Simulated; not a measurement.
# V2O2Cl2, r2SCAN with spin-orbit coupling: a self-consistent calculation at fixed positions

Program: an electronic-structure code (development build), plane waves with its own PAW datasets. The cell is a known structure type with other elements put in, then strained and with its atoms displaced. It was generated, and needn't be a real material.

## Input

Lengths are in Å, energies in eV and positions fractional. Keys for the starting density, mixing and convergence are left out.

```yaml
crystal:
  lattice:
    - [3.650548, 0.00546, 0.02874]
    - [0.004888, 3.252692, 0.037418]
    - [0.064143, 0.093267, 8.230057]
  atoms:
    - { symbol: V, position: [0.256889, 0.221641, 0.100234], spin: 2, spin_axis: [0.99997, 0.0015, 0.00787] }
    - { symbol: V, position: [0.718541, 0.77241, 0.894576], spin: 2, spin_axis: [0.99997, 0.0015, 0.00787] }
    - { symbol: O, position: [0.200986, 0.753841, 0.965527] }
    - { symbol: O, position: [0.752828, 0.309304, 0.044339] }
    - { symbol: Cl, position: [0.266711, 0.775973, 0.3376] }
    - { symbol: Cl, position: [0.746215, 0.199058, 0.673616] }
kpoints:
  mp_grid: { grid: [5, 6, 3], shift: [0.5, 0.5, 0.5] }
magnetization:
  noncollinear: true
  spin_orbit: true
scf:
  occupations: { method: fermi_dirac }
hamiltonian:
  pseudopotentials: { kind: paw_fr }
  xc: r2scan
basis:
  ecutwfc: 500
```

## Result

- Free energy: -9142.7912 eV per cell, -1523.7985 eV per atom (its zero depends on the PAW datasets)
- Energy extrapolated to zero smearing: -9142.7703 eV per cell
- Valence electrons: 52
- k-points at the start of the run: 90
- Spin: spinor wavefunctions
- Total spin moment of the cell: about (4.0, 0.0, 0.0) μB

Electrons near each atom are the smooth valence density's integral over a sphere (radii in Å: V 1.40, O 0.95, Cl 1.28). The spheres may overlap, only waves up to 11 Å⁻¹ are summed, and the values aren't ionic charges. The spin moments are the program's own, under a smooth weight round each atom that overlaps its neighbours', so an atom can show some of a neighbour's spin and they needn't add up to the total.

| Atom | Electrons | Spin moment (x, y, z), μB |
|---|---|---|
| V 1 | 12.90 | 1.69, 0.00, 0.01 |
| V 2 | 12.88 | 1.74, 0.00, 0.01 |
| O 3 | 5.90 | 0.41, 0.00, 0.00 |
| O 4 | 5.87 | 0.36, 0.00, 0.00 |
| Cl 5 | 6.21 | 0.02, 0.00, 0.00 |
| Cl 6 | 6.26 | 0.04, 0.00, 0.00 |

Long-wave Fourier components of the smooth valence density, as its integral over the cell times exp(-iG·r), in electrons:

| h k l | d, Å | Re | Im |
|---|---|---|---|
| 0 0 1 | 8.228 | 24.0 | 0.15 |
| 0 0 2 | 4.114 | 9.47 | 0.03 |
| 1 0 0 | 3.650 | -1.21 | 0.10 |
| 1 0 1 | 3.356 | -15.2 | -0.17 |
| 1 0 -1 | 3.317 | 15.2 | 0.36 |
| 0 1 0 | 3.252 | 3.08 | 0.55 |
| 0 1 1 | 3.048 | -6.10 | 0.81 |
| 0 1 -1 | 3.001 | 5.78 | -0.85 |
| 1 0 2 | 2.752 | -4.80 | -1.86 |
| 0 0 3 | 2.743 | 6.84 | -1.51 |
| 1 0 -2 | 2.709 | 6.70 | -0.12 |
| 0 1 2 | 2.580 | -23.3 | 0.56 |
| 0 1 -2 | 2.523 | 20.4 | 0.00 |
| 1 1 0 | 2.432 | -2.19 | -1.55 |

This state isn't known to be the ground state.
